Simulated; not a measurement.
# Si2HgS4, HSE06: a self-consistent calculation at fixed positions

Program: an electronic-structure code (development build), plane waves with its own PAW datasets. The cell is a known structure type with other elements put in, then strained and with its atoms displaced. It was generated, and needn't be a real material.

## Input

Lengths are in Å, energies in eV and positions fractional. Keys for the starting density, mixing and convergence are left out.

```yaml
crystal:
  lattice:
    - [-0.060205, 5.605755, -0.032303]
    - [5.394677, -0.060205, -0.263367]
    - [2.913422, 2.80297, -5.542436]
  atoms:
    - { symbol: Si, position: [0.511359, 0.495717, 0.982866] }
    - { symbol: Hg, position: [0.010098, 0.013554, 0.993635] }
    - { symbol: Si, position: [0.753224, 0.259282, 0.508245] }
    - { symbol: S, position: [0.395459, 0.424846, 0.726469] }
    - { symbol: S, position: [0.602469, 0.133923, 0.253694] }
    - { symbol: S, position: [0.870809, 0.854174, 0.732429] }
    - { symbol: S, position: [0.13714, 0.593, 0.270947] }
kpoints:
  mp_grid: { grid: [2, 3, 2], shift: [0, 0, 0] }
magnetization:
  spin_polarized: false
scf:
  occupations: { method: fermi_dirac }
hamiltonian:
  pseudopotentials: { kind: paw }
  xc: hse06
basis:
  ecutwfc: 420
```

## Result

The hybrid ran on the mesh above. Its free energy and density were then corrected to a 4×4×4 mesh, by adding the change that a PBE run showed between the two meshes.

- Free energy: -18699.6792 eV per cell, -2671.3827 eV per atom (its zero depends on the PAW datasets)
- Valence electrons: 52
- k-points at the start of the run: 8
- Spin: not polarised

Electrons near each atom are the smooth valence density's integral over a sphere (radii in Å: Si 1.40, Hg 1.40, S 1.32). The spheres may overlap, only waves up to 11 Å⁻¹ are summed, and the values aren't ionic charges.

| Atom | Electrons |
|---|---|
| Si 1 | 3.45 |
| Hg 2 | 18.61 |
| Si 3 | 3.30 |
| S 4 | 5.38 |
| S 5 | 5.32 |
| S 6 | 5.42 |
| S 7 | 5.38 |

Long-wave Fourier components of the smooth valence density, as its integral over the cell times exp(-iG·r), in electrons:

| h k l | d, Å | Re | Im |
|---|---|---|---|
| 0 0 1 | 5.376 | 15.0 | 1.02 |
| 0 1 1 | 5.001 | 12.7 | 0.40 |
| 1 0 1 | 4.996 | 12.7 | -2.14 |
| 1 0 0 | 4.944 | 13.0 | 1.24 |
| 0 1 0 | 4.636 | 11.8 | -2.98 |
| 1 -1 0 | 3.924 | 14.8 | 0.59 |
| 1 1 1 | 3.836 | 14.8 | -0.98 |
| 1 -1 -1 | 3.264 | 15.5 | -12.1 |
| 1 1 2 | 3.242 | 16.0 | -12.4 |
| 0 1 2 | 3.121 | 12.6 | -1.94 |
| 1 -1 1 | 3.083 | 14.6 | 11.5 |
| 1 0 2 | 3.037 | 13.0 | 1.59 |
| 1 1 0 | 3.016 | 14.5 | 8.35 |
| 1 0 -1 | 3.002 | 12.3 | -1.84 |

This state isn't known to be the ground state.
